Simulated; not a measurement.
# AsCaF4Li2, a composed functional: a self-consistent calculation at fixed positions

Program: an electronic-structure code (development build), plane waves with its own PAW datasets. The cell is a known structure type with other elements put in, at an estimated volume. It was generated, and needn't be a real material.

## Input

Lengths are in Å, energies in eV and positions fractional. Keys for the starting density, mixing and convergence are left out.

```yaml
crystal:
  lattice:
    - [-2.646519, 2.646519, 3.401094]
    - [2.646519, -2.646519, 3.401094]
    - [2.646519, 2.646519, -3.401094]
  atoms:
    - { symbol: As, position: [0.0, 0.0, 0.0] }
    - { symbol: Ca, position: [0.5, 0.5, 0.0] }
    - { symbol: F, position: [0.331, 0.331, 0.378] }
    - { symbol: F, position: [0.669, 0.047, 0.0] }
    - { symbol: F, position: [0.953, 0.953, 0.622] }
    - { symbol: F, position: [0.047, 0.669, 0.0] }
    - { symbol: Li, position: [0.75, 0.25, 0.5] }
    - { symbol: Li, position: [0.25, 0.75, 0.5] }
kpoints:
  mp_grid: { grid: [4, 4, 5], shift: [0.0, 0.0, 0.0] }
magnetization:
  spin_polarized: false
scf:
  occupations: { method: fermi_dirac }
  lower_state_search: "off"
hamiltonian:
  pseudopotentials: { kind: paw }
  xc: { exchange: { rpw86: 0.28, pbe: 0.72 }, correlation: pbe }
basis:
  ecutwfc: 420
```

## Result

- Free energy: -10332.9210 eV per cell, -1291.6151 eV per atom (its zero depends on the PAW datasets)
- Energy extrapolated to zero smearing: -10332.8316 eV per cell
- Valence electrons: 59
- k-points at the start of the run: 27
- Spin: not polarised

Electrons near each atom are the smooth valence density's integral over a sphere (radii in Å: As 1.40, Ca 1.40, F 0.96, Li 1.40). The spheres may overlap, only waves up to 11 Å⁻¹ are summed, and the values aren't ionic charges.

| Atom | Electrons |
|---|---|
| As 1 | 16.76 |
| Ca 2 | 8.56 |
| F 3 | 6.85 |
| F 4 | 6.85 |
| F 5 | 6.85 |
| F 6 | 6.85 |
| Li 7 | 3.13 |
| Li 8 | 3.13 |

Long-wave Fourier components of the smooth valence density, as its integral over the cell times exp(-iG·r), in electrons:

| h k l | d, Å | Re | Im |
|---|---|---|---|
| 0 1 0 | 4.177 | 10.4 | 0.00 |
| 0 1 -1 | 4.177 | 10.4 | 0.00 |
| 1 0 0 | 4.177 | 10.4 | 0.00 |
| 1 0 -1 | 4.177 | 10.4 | 0.00 |
| 0 0 1 | 3.743 | 16.9 | 0.00 |
| 1 -1 0 | 3.743 | 16.9 | 0.00 |
| 1 1 -1 | 3.401 | 8.18 | 0.01 |
| 1 -1 1 | 2.647 | 3.04 | 0.00 |
| 1 -1 -1 | 2.647 | 3.04 | 0.00 |
| 0 2 -1 | 2.517 | 16.4 | -16.3 |
| 1 1 0 | 2.517 | 16.4 | 16.3 |
| 1 1 -2 | 2.517 | 16.4 | 16.3 |
| 2 0 -1 | 2.517 | 16.4 | -16.3 |
| 0 1 1 | 2.236 | 0.78 | 8.88 |

This state isn't known to be the ground state.
